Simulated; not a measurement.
# Y3Ag3Mg3, a composed functional: a self-consistent calculation at fixed positions

Program: an electronic-structure code (development build), plane waves with its own PAW datasets. The cell is a known structure type with other elements put in, at an estimated volume, with no exact symmetry. It was generated, and needn't be a real material.

## Input

Lengths are in Å, energies in eV and positions fractional. Keys for the starting density, mixing and convergence are left out.

```yaml
crystal:
  lattice:
    - [3.86064437, 6.56393831, 0.01582218]
    - [-3.59529295, 6.41073705, -0.04437498]
    - [0.03251505, -0.00890438, 4.27365129]
  atoms:
    - { symbol: "Y", position: [0.56053, 0.44889, 0.510928] }
    - { symbol: "Y", position: [0.367534, 0.030568, 0.492544] }
    - { symbol: "Y", position: [0.017467, 0.552033, 0.4806] }
    - { symbol: Ag, position: [0.32906, 0.312326, 0.986615] }
    - { symbol: Ag, position: [0.654891, 0.700961, 0.008836] }
    - { symbol: Ag, position: [0.020133, 0.988809, 0.551057] }
    - { symbol: Mg, position: [0.247328, 0.697518, 0.013288] }
    - { symbol: Mg, position: [0.726299, 0.011141, 0.972555] }
    - { symbol: Mg, position: [0.974592, 0.252068, 0.037367] }
kpoints:
  mp_grid: { grid: [3, 3, 4], shift: [0.5, 0.5, 0.0] }
magnetization:
  spin_polarized: false
scf:
  occupations: { method: fermi_dirac, width: 0.089 }
  lower_state_search: "off"
hamiltonian:
  pseudopotentials: { kind: paw }
  xc:
    exchange: { pbe: { weight: 1.0, kappa: 0.485, mu: 0.2363 } }
    correlation: { pbe: { weight: 1.0, beta: 0.0461 } }
basis:
  ecutwfc: 420
```

## Result

- Free energy: -40150.7478 eV per cell, -4461.1942 eV per atom (its zero depends on the PAW datasets)
- Energy extrapolated to zero smearing: -40150.6487 eV per cell
- Valence electrons: 120
- k-points at the start of the run: 19
- Spin: not polarised

Electrons near each atom are the smooth valence density's integral over a sphere (radii in Å: Y 1.40, Ag 1.40, Mg 1.40). The spheres may overlap, only waves up to 11 Å⁻¹ are summed, and the values aren't ionic charges.

| Atom | Electrons |
|---|---|
| Y 1 | 8.81 |
| Y 2 | 8.90 |
| Y 3 | 8.85 |
| Ag 4 | 18.32 |
| Ag 5 | 18.17 |
| Ag 6 | 18.17 |
| Mg 7 | 9.10 |
| Mg 8 | 9.02 |
| Mg 9 | 9.05 |

Long-wave Fourier components of the smooth valence density, as its integral over the cell times exp(-iG·r), in electrons:

| h k l | d, Å | Re | Im |
|---|---|---|---|
| 1 0 0 | 6.578 | 1.43 | -6.14 |
| 1 1 0 | 6.483 | -1.62 | -0.12 |
| 0 1 0 | 6.348 | 3.12 | -1.09 |
| 0 0 1 | 4.273 | 18.5 | 3.39 |
| 2 1 0 | 3.807 | 29.9 | -4.78 |
| 1 -1 0 | 3.725 | 27.2 | 6.40 |
| 1 2 0 | 3.674 | 21.5 | 3.20 |
| 1 0 1 | 3.603 | -17.7 | 6.43 |
| 1 1 -1 | 3.576 | -14.9 | 0.19 |
| 0 1 -1 | 3.571 | -13.2 | -5.91 |
| 1 0 -1 | 3.565 | -17.9 | 3.64 |
| 1 1 1 | 3.560 | -22.9 | 9.35 |
| 0 1 1 | 3.519 | -11.6 | 5.69 |
| 2 0 0 | 3.289 | 2.50 | -4.18 |

This state isn't known to be the ground state.
